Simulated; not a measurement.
# H2CeW3, PBE +U: a self-consistent calculation at fixed positions

Program: an electronic-structure code (development build), plane waves with its own PAW datasets. The cell is a known structure type with other elements put in, at an estimated volume. It was generated, and needn't be a real material.

## Input

Lengths are in Å, energies in eV and positions fractional. Keys for the starting density, mixing and convergence are left out.

```yaml
crystal:
  lattice:
    - [5.0077813, 0.0, 0.0]
    - [-2.50389065, 4.33686891, 0.0]
    - [0.0, 0.0, 3.94739133]
  atoms:
    - { symbol: H, position: [0.3333, 0.6667, 0.0], spin: 0.0 }
    - { symbol: H, position: [0.6666, 0.3333, 0.0], spin: 0.0 }
    - { symbol: Ce, position: [0.0, 0.0, 0.0], spin: 1.0 }
    - { symbol: W, position: [0.5, 0.0, 0.5], spin: 1.0 }
    - { symbol: W, position: [0.5, 0.5, 0.5], spin: 1.0 }
    - { symbol: W, position: [0.0, 0.5, 0.5], spin: 1.0 }
kpoints:
  mp_grid: { grid: [4, 4, 5], shift: [0.0, 0.0, 0.5] }
magnetization:
  spin_polarized: true
scf:
  occupations: { method: fermi_dirac }
hamiltonian:
  pseudopotentials: { kind: paw }
  xc: pbe
  hubbard:
    projectors: all-electron-ortho-atomic
    sites:
      - { species: Ce, l: f, u_eff: 7.32 }
      - { species: W, l: d, u_eff: 3.62 }
basis:
  ecutwfc: 420
```

## Result

- Free energy: -37741.5252 eV per cell, -6290.2542 eV per atom (its zero depends on the PAW datasets)
- Energy extrapolated to zero smearing: -37741.4591 eV per cell
- Valence electrons: 56
- k-points at the start of the run: 42 (the crystal's symmetry wasn't imposed)
- Spin: collinear
- Total spin moment of the cell: about 1.0 μB

Electrons near each atom are the smooth valence density's integral over a sphere (radii in Å: H 0.66, Ce 1.40, W 1.40). The spheres may overlap, only waves up to 11 Å⁻¹ are summed, and the values aren't ionic charges. The spin moments are the program's own, from other spheres that don't overlap.

| Atom | Electrons | Spin moment, μB |
|---|---|---|
| H 1 | 0.54 | 0.00 |
| H 2 | 0.54 | 0.00 |
| Ce 3 | 9.51 | 0.98 |
| W 4 | 12.94 | -0.04 |
| W 5 | 12.92 | 1.04 |
| W 6 | 12.93 | -1.01 |

Long-wave Fourier components of the smooth valence density, as its integral over the cell times exp(-iG·r), in electrons:

| h k l | d, Å | Re | Im |
|---|---|---|---|
| 0 1 0 | 4.337 | -3.48 | 0.00 |
| 1 0 0 | 4.337 | -3.52 | 0.00 |
| 1 -1 0 | 4.337 | -3.54 | 0.00 |
| 0 0 1 | 3.947 | -20.5 | 0.00 |
| 0 1 1 | 2.919 | 10.9 | 0.00 |
| 0 1 -1 | 2.919 | 10.9 | 0.00 |
| 1 0 1 | 2.919 | 11.0 | 0.00 |
| 1 0 -1 | 2.919 | 11.0 | 0.00 |
| 1 -1 1 | 2.919 | 10.9 | 0.00 |
| 1 -1 -1 | 2.919 | 10.9 | 0.00 |
| 1 1 0 | 2.504 | -1.44 | 0.00 |
| 1 -2 0 | 2.504 | -1.43 | 0.00 |
| 2 -1 0 | 2.504 | -1.56 | 0.00 |
| 0 2 0 | 2.168 | 15.2 | 0.00 |

This state isn't known to be the ground state. An open f shell has many self-consistent states, and a run often ends in a higher one.
